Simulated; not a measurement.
# HgY2, r2SCAN: a self-consistent calculation at fixed positions

Program: an electronic-structure code (development build), plane waves with its own PAW datasets. The cell is a known structure type with other elements put in, then strained and with its atoms displaced. It was generated, and needn't be a real material.

## Input

Lengths are in Å, energies in eV and positions fractional. Keys for the starting density, mixing and convergence are left out.

```yaml
crystal:
  lattice:
    - [-0.040642, 3.272129, 3.298444]
    - [3.382929, -0.078744, 3.336547]
    - [3.321481, 3.248783, -0.017296]
  atoms:
    - { symbol: Hg, position: [0.114817, 0.970576, 0.00532] }
    - { symbol: "Y", position: [0.27907, 0.259087, 0.22665] }
    - { symbol: "Y", position: [0.760818, 0.780788, 0.703299] }
kpoints:
  mp_grid: { grid: [5, 5, 5], shift: [0.0, 0.0, 0.5] }
magnetization:
  spin_polarized: false
scf:
  occupations: { method: fermi_dirac }
  lower_state_search: "off"
hamiltonian:
  pseudopotentials: { kind: paw }
  xc: r2scan
basis:
  ecutwfc: 500
```

## Result

- Free energy: -21545.9263 eV per cell, -7181.9754 eV per atom (its zero depends on the PAW datasets)
- Energy extrapolated to zero smearing: -21545.8912 eV per cell
- Valence electrons: 42
- k-points at the start of the run: 63
- Spin: not polarised

Electrons near each atom are the smooth valence density's integral over a sphere (radii in Å: Hg 1.40, Y 1.40). The spheres may overlap, only waves up to 11 Å⁻¹ are summed, and the values aren't ionic charges.

| Atom | Electrons |
|---|---|
| Hg 1 | 19.20 |
| Y 2 | 9.08 |
| Y 3 | 9.12 |

Long-wave Fourier components of the smooth valence density, as its integral over the cell times exp(-iG·r), in electrons:

| h k l | d, Å | Re | Im |
|---|---|---|---|
| 0 1 0 | 3.917 | 15.7 | 2.70 |
| 1 0 0 | 3.857 | 10.4 | -9.82 |
| 0 0 1 | 3.822 | 13.8 | -0.76 |
| 1 1 1 | 3.795 | 13.2 | -8.07 |
| 0 1 1 | 3.371 | 1.80 | 0.95 |
| 1 1 0 | 3.326 | 0.39 | -4.06 |
| 1 0 1 | 3.298 | -1.54 | -10.4 |
| 1 -1 0 | 2.394 | 13.8 | -7.77 |
| 1 2 1 | 2.374 | 16.7 | -4.88 |
| 0 1 -1 | 2.362 | 16.6 | -0.48 |
| 1 0 -1 | 2.361 | 14.6 | -8.70 |
| 2 1 1 | 2.323 | 9.92 | -10.3 |
| 1 1 2 | 2.322 | 15.1 | -3.97 |
| 0 2 1 | 2.050 | 7.03 | 2.60 |

This state isn't known to be the ground state.
